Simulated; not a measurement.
# Ba2As2F2Zn2, a composed functional: a self-consistent calculation at fixed positions

Program: an electronic-structure code (development build), plane waves with its own PAW datasets. The cell is a crystal's, with a point defect. It was generated, and needn't be a real material.

## Input

Lengths are in Å, energies in eV and positions fractional. Keys for the starting density, mixing and convergence are left out.

```yaml
crystal:
  lattice:
    - [4.344367, 0.017213, 0.017771]
    - [0.017213, 4.321684, -0.013895]
    - [0.039155, -0.030615, 9.532823]
  atoms:
    - { symbol: Ba, position: [0.765342, 0.790364, 0.358372] }
    - { symbol: Ba, position: [0.265463, 0.241644, 0.657259] }
    - { symbol: As, position: [0.24916, 0.745364, 0.503478] }
    - { symbol: F, position: [0.778913, 0.277234, 0.486666] }
    - { symbol: Zn, position: [0.261093, 0.751681, 0.992465] }
    - { symbol: Zn, position: [0.7784, 0.225538, 0.993111] }
    - { symbol: As, position: [0.257101, 0.248446, 0.183701] }
    - { symbol: F, position: [0.792775, 0.741329, 0.833147] }
kpoints:
  mp_grid: { grid: [4, 4, 2], shift: [0.5, 0.5, 0.0] }
magnetization:
  spin_polarized: false
scf:
  occupations: { method: fermi_dirac }
  lower_state_search: "off"
hamiltonian:
  pseudopotentials: { kind: paw }
  xc: { exchange: b88, correlation: vwn5 }
basis:
  ecutwfc: 420
```

## Result

- Free energy: -30247.0988 eV per cell, -3780.8874 eV per atom (its zero depends on the PAW datasets)
- Energy extrapolated to zero smearing: -30247.0342 eV per cell
- Valence electrons: 88
- k-points at the start of the run: 16
- Spin: not polarised

Electrons near each atom are the smooth valence density's integral over a sphere (radii in Å: Ba 1.40, As 1.40, F 0.96, Zn 1.40). The spheres may overlap, only waves up to 11 Å⁻¹ are summed, and the values aren't ionic charges.

| Atom | Electrons |
|---|---|
| Ba 1 | 7.68 |
| Ba 2 | 7.58 |
| As 3 | 14.64 |
| F 4 | 6.75 |
| Zn 5 | 10.91 |
| Zn 6 | 10.94 |
| As 7 | 13.85 |
| F 8 | 6.63 |

Long-wave Fourier components of the smooth valence density, as the integral over the cell of the density times exp(-iG·r), in electrons:

| h k l | d, Å | Re | Im |
|---|---|---|---|
| 0 0 1 | 9.532 | 0.45 | -5.91 |
| 0 0 2 | 4.766 | 24.0 | -1.07 |
| 1 0 0 | 4.344 | 3.39 | -12.4 |
| 0 1 0 | 4.322 | 1.72 | 0.30 |
| 1 0 1 | 3.965 | -6.31 | 4.58 |
| 0 1 -1 | 3.946 | 10.6 | -6.77 |
| 1 0 -1 | 3.941 | 7.18 | 2.46 |
| 0 1 1 | 3.926 | -6.89 | -8.87 |
| 1 0 2 | 3.224 | -19.8 | 2.38 |
| 0 1 -2 | 3.212 | 18.7 | 9.57 |
| 1 0 -2 | 3.198 | 22.9 | -2.86 |
| 0 1 2 | 3.191 | -18.6 | 10.3 |
| 0 0 3 | 3.178 | -7.27 | 3.76 |
| 1 1 0 | 3.076 | 9.89 | 0.46 |

This state isn't known to be the ground state.
